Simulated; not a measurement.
# Y2Sb2Ni2, HSE06: a self-consistent calculation at fixed positions

Program: an electronic-structure code (development build), plane waves with its own PAW datasets. The cell is strained, with displaced atoms. It was generated, and needn't be a real material.

## Input

Lengths are in Å, energies in eV and positions fractional. Keys for the starting density, mixing and convergence are left out.

```yaml
crystal:
  lattice:
    - [-3.221321, 6.440815, 3.220153]
    - [3.222602, 0.000557, 3.22032]
    - [3.223484, 3.221652, -0.000325]
  atoms:
    - { symbol: "Y", position: [0.238276, 0.717912, 0.521794] }
    - { symbol: "Y", position: [0.770404, 0.253496, 0.502034] }
    - { symbol: Sb, position: [0.995732, 0.015573, 0.990729] }
    - { symbol: Sb, position: [0.491905, 0.514445, 0.979197] }
    - { symbol: Ni, position: [0.11908, 0.341018, 0.276447], spin: 2.0 }
    - { symbol: Ni, position: [0.633091, 0.87634, 0.258783], spin: 2.0 }
kpoints:
  mp_grid: { grid: [1, 3, 3], shift: [0, 0, 0] }
magnetization:
  spin_polarized: true
scf:
  occupations: { method: fermi_dirac, width: 0.1272 }
hamiltonian:
  pseudopotentials: { kind: paw }
  xc: hse06
basis:
  ecutwfc: 420
```

## Result

The hybrid ran on the mesh above. Its free energy and density were then corrected to a 3×5×5 mesh, by adding the change that a PBE run showed between the two meshes.

- Free energy: -32360.9227 eV per cell, -5393.4871 eV per atom (its zero depends on the PAW datasets)
- Valence electrons: 88
- k-points at the start of the run: 5
- Spin: collinear, with every site's spin moment under 0.01 μB

Electrons near each atom are the smooth valence density's integral over a sphere (radii in Å: Y 1.40, Sb 1.40, Ni 1.38). The spheres may overlap, only waves up to 11 Å⁻¹ are summed, and the values aren't ionic charges.

| Atom | Electrons |
|---|---|
| Y 1 | 8.87 |
| Y 2 | 8.91 |
| Sb 3 | 13.28 |
| Sb 4 | 13.16 |
| Ni 5 | 17.80 |
| Ni 6 | 17.66 |

Long-wave Fourier components of the smooth valence density, as the integral over the cell of the density times exp(-iG·r), in electrons:

| h k l | d, Å | Re | Im |
|---|---|---|---|
| 1 0 0 | 7.438 | 2.96 | 0.70 |
| 0 1 1 | 3.887 | -0.53 | -2.00 |
| 1 0 1 | 3.885 | -0.60 | -0.72 |
| 0 1 0 | 3.884 | 1.11 | -2.37 |
| 0 0 1 | 3.720 | 4.53 | -26.9 |
| 1 1 1 | 3.720 | 8.45 | 30.9 |
| 1 -1 0 | 3.719 | 11.1 | 34.1 |
| 2 0 0 | 3.719 | 7.70 | -27.6 |
| 1 -1 -1 | 3.223 | 1.71 | 0.21 |
| 2 0 1 | 3.221 | 1.45 | 5.29 |
| 1 1 0 | 3.220 | 1.91 | -3.04 |
| 1 0 -1 | 2.957 | -3.76 | 2.08 |
| 2 -1 0 | 2.956 | -0.46 | -0.67 |
| 2 1 1 | 2.956 | -5.18 | 1.84 |

This state isn't known to be the ground state.
